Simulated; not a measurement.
# Ni4B2O8, a composed functional: a self-consistent calculation at fixed positions

Program: an electronic-structure code (development build), plane waves with its own PAW datasets. The cell is a known structure type with other elements put in, at an estimated volume. It was generated, and needn't be a real material.

## Input

Lengths are in Å, energies in eV and positions fractional. Keys for the starting density, mixing and convergence are left out.

```yaml
crystal:
  lattice:
    - [0.0, 3.810243, 3.810243]
    - [3.810243, 0.0, 3.810243]
    - [3.810243, 3.810243, 0.0]
  atoms:
    - { symbol: Ni, position: [0.625, 0.625, 0.625] }
    - { symbol: Ni, position: [0.125, 0.625, 0.625] }
    - { symbol: Ni, position: [0.625, 0.625, 0.125] }
    - { symbol: Ni, position: [0.625, 0.125, 0.625] }
    - { symbol: B, position: [0.0, 0.0, 0.0] }
    - { symbol: B, position: [0.25, 0.25, 0.25] }
    - { symbol: O, position: [0.3686, 0.3686, 0.3686] }
    - { symbol: O, position: [0.3558, 0.8814, 0.8814] }
    - { symbol: O, position: [0.3686, 0.3686, 0.8942] }
    - { symbol: O, position: [0.8814, 0.3558, 0.8814] }
    - { symbol: O, position: [0.8942, 0.3686, 0.3686] }
    - { symbol: O, position: [0.8814, 0.8814, 0.8814] }
    - { symbol: O, position: [0.3686, 0.8942, 0.3686] }
    - { symbol: O, position: [0.8814, 0.8814, 0.3558] }
kpoints:
  mp_grid: { grid: [4, 4, 4], shift: [0.0, 0.0, 0.0] }
magnetization:
  spin_polarized: false
scf:
  occupations: { method: fermi_dirac }
  lower_state_search: "off"
hamiltonian:
  pseudopotentials: { kind: paw }
  xc: { exchange: r2scan, correlation: pbesol }
total_charge: -2
basis:
  ecutwfc: 500
```

## Result

- Free energy: -28243.2641 eV per cell, -2017.3760 eV per atom (its zero depends on the PAW datasets)
- Energy extrapolated to zero smearing: -28242.9660 eV per cell
- Valence electrons: 128
- k-points at the start of the run: 8
- Spin: not polarised

Electrons near each atom are the smooth valence density's integral over a sphere (radii in Å: Ni 1.38, B 1.15, O 0.95). The spheres may overlap, only waves up to 11 Å⁻¹ are summed, and the values aren't ionic charges.

| Atom | Electrons |
|---|---|
| Ni 1 | 18.76 |
| Ni 2 | 18.76 |
| Ni 3 | 18.76 |
| Ni 4 | 18.76 |
| B 5 | 3.97 |
| B 6 | 3.97 |
| O 7 | 5.93 |
| O 8 | 5.93 |
| O 9 | 5.93 |
| O 10 | 5.93 |
| O 11 | 5.93 |
| O 12 | 5.93 |
| O 13 | 5.93 |
| O 14 | 5.93 |

Long-wave Fourier components of the smooth valence density, as its integral over the cell times exp(-iG·r), in electrons:

| h k l | d, Å | Re | Im |
|---|---|---|---|
| 0 0 1 | 4.400 | -18.3 | 18.3 |
| 0 1 0 | 4.400 | -18.3 | 18.3 |
| 1 0 0 | 4.400 | -18.3 | 18.3 |
| 1 1 1 | 4.400 | -18.3 | -18.3 |
| 0 1 -1 | 2.694 | 1.98 | 0.00 |
| 1 0 -1 | 2.694 | 1.98 | 0.00 |
| 1 1 2 | 2.694 | 1.98 | 0.00 |
| 1 2 1 | 2.694 | 1.98 | 0.00 |
| 1 -1 0 | 2.694 | 1.98 | 0.00 |
| 2 1 1 | 2.694 | 1.98 | 0.00 |
| 0 1 2 | 2.298 | 17.6 | 17.6 |
| 0 2 1 | 2.298 | 17.6 | 17.6 |
| 1 0 2 | 2.298 | 17.6 | 17.6 |
| 1 1 -1 | 2.298 | 17.6 | -17.6 |

This state isn't known to be the ground state.
